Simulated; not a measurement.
# Si4Se8, revPBE: a self-consistent calculation at fixed positions

Program: an electronic-structure code (development build), plane waves with its own PAW datasets. The cell is strained, with displaced atoms. It was generated, and needn't be a real material.

## Input

Lengths are in Å, energies in eV and positions fractional. Keys for the starting density, mixing and convergence are left out.

```yaml
crystal:
  lattice:
    - [-0.030823, 6.044965, 5.874422]
    - [4.832754, -3.005436, 2.894268]
    - [4.86694, 3.008147, -2.947983]
  atoms:
    - { symbol: Si, position: [0.12579, 0.121748, 0.874433] }
    - { symbol: Si, position: [0.634066, 0.668185, 0.349854] }
    - { symbol: Si, position: [0.373379, 0.37547, 0.620755] }
    - { symbol: Si, position: [0.851291, 0.893852, 0.126288] }
    - { symbol: Se, position: [0.116998, 0.025386, 0.231262] }
    - { symbol: Se, position: [0.611147, 0.546055, 0.72606] }
    - { symbol: Se, position: [0.392788, 0.451418, 0.260253] }
    - { symbol: Se, position: [0.895916, 0.980186, 0.753066] }
    - { symbol: Se, position: [0.136679, 0.49343, 0.774909] }
    - { symbol: Se, position: [0.637819, 0.946536, 0.277793] }
    - { symbol: Se, position: [0.375464, 0.028427, 0.737909] }
    - { symbol: Se, position: [0.858567, 0.519068, 0.219386] }
kpoints:
  mp_grid: { grid: [2, 3, 3], shift: [0.0, 0.5, 0.5] }
magnetization:
  spin_polarized: false
scf:
  occupations: { method: fermi_dirac }
  lower_state_search: "off"
hamiltonian:
  pseudopotentials: { kind: paw }
  xc: revpbe
basis:
  ecutwfc: 420
```

## Result

- Free energy: -46339.9174 eV per cell, -3861.6598 eV per atom (its zero depends on the PAW datasets)
- Energy extrapolated to zero smearing: -46339.9170 eV per cell
- Valence electrons: 144
- k-points at the start of the run: 10
- Spin: not polarised

Electrons near each atom are the smooth valence density's integral over a sphere (radii in Å: Si 1.40, Se 1.40). The spheres may overlap, only waves up to 11 Å⁻¹ are summed, and the values aren't ionic charges.

| Atom | Electrons |
|---|---|
| Si 1 | 3.53 |
| Si 2 | 4.76 |
| Si 3 | 3.56 |
| Si 4 | 3.67 |
| Se 5 | 15.01 |
| Se 6 | 15.02 |
| Se 7 | 15.02 |
| Se 8 | 15.06 |
| Se 9 | 15.03 |
| Se 10 | 15.78 |
| Se 11 | 15.12 |
| Se 12 | 15.04 |

Long-wave Fourier components of the smooth valence density, as its integral over the cell times exp(-iG·r), in electrons:

| h k l | d, Å | Re | Im |
|---|---|---|---|
| 1 0 0 | 8.425 | -1.50 | 0.84 |
| 0 0 1 | 6.368 | 0.54 | -0.07 |
| 0 1 0 | 6.315 | 0.61 | 2.89 |
| 1 0 1 | 5.122 | 24.7 | -1.24 |
| 1 -1 0 | 5.119 | 29.9 | 0.66 |
| 1 0 -1 | 5.039 | 2.33 | -2.84 |
| 1 1 0 | 4.990 | -9.60 | -1.44 |
| 0 1 1 | 4.850 | 3.48 | -0.52 |
| 1 -1 -1 | 4.217 | -0.67 | 2.17 |
| 2 0 0 | 4.213 | 2.35 | -0.58 |
| 0 1 -1 | 4.190 | -1.06 | -1.46 |
| 1 1 1 | 4.189 | -2.51 | 1.12 |
| 1 -1 1 | 3.796 | -3.40 | -5.84 |
| 1 1 -1 | 3.709 | 1.51 | -3.26 |

This state isn't known to be the ground state.
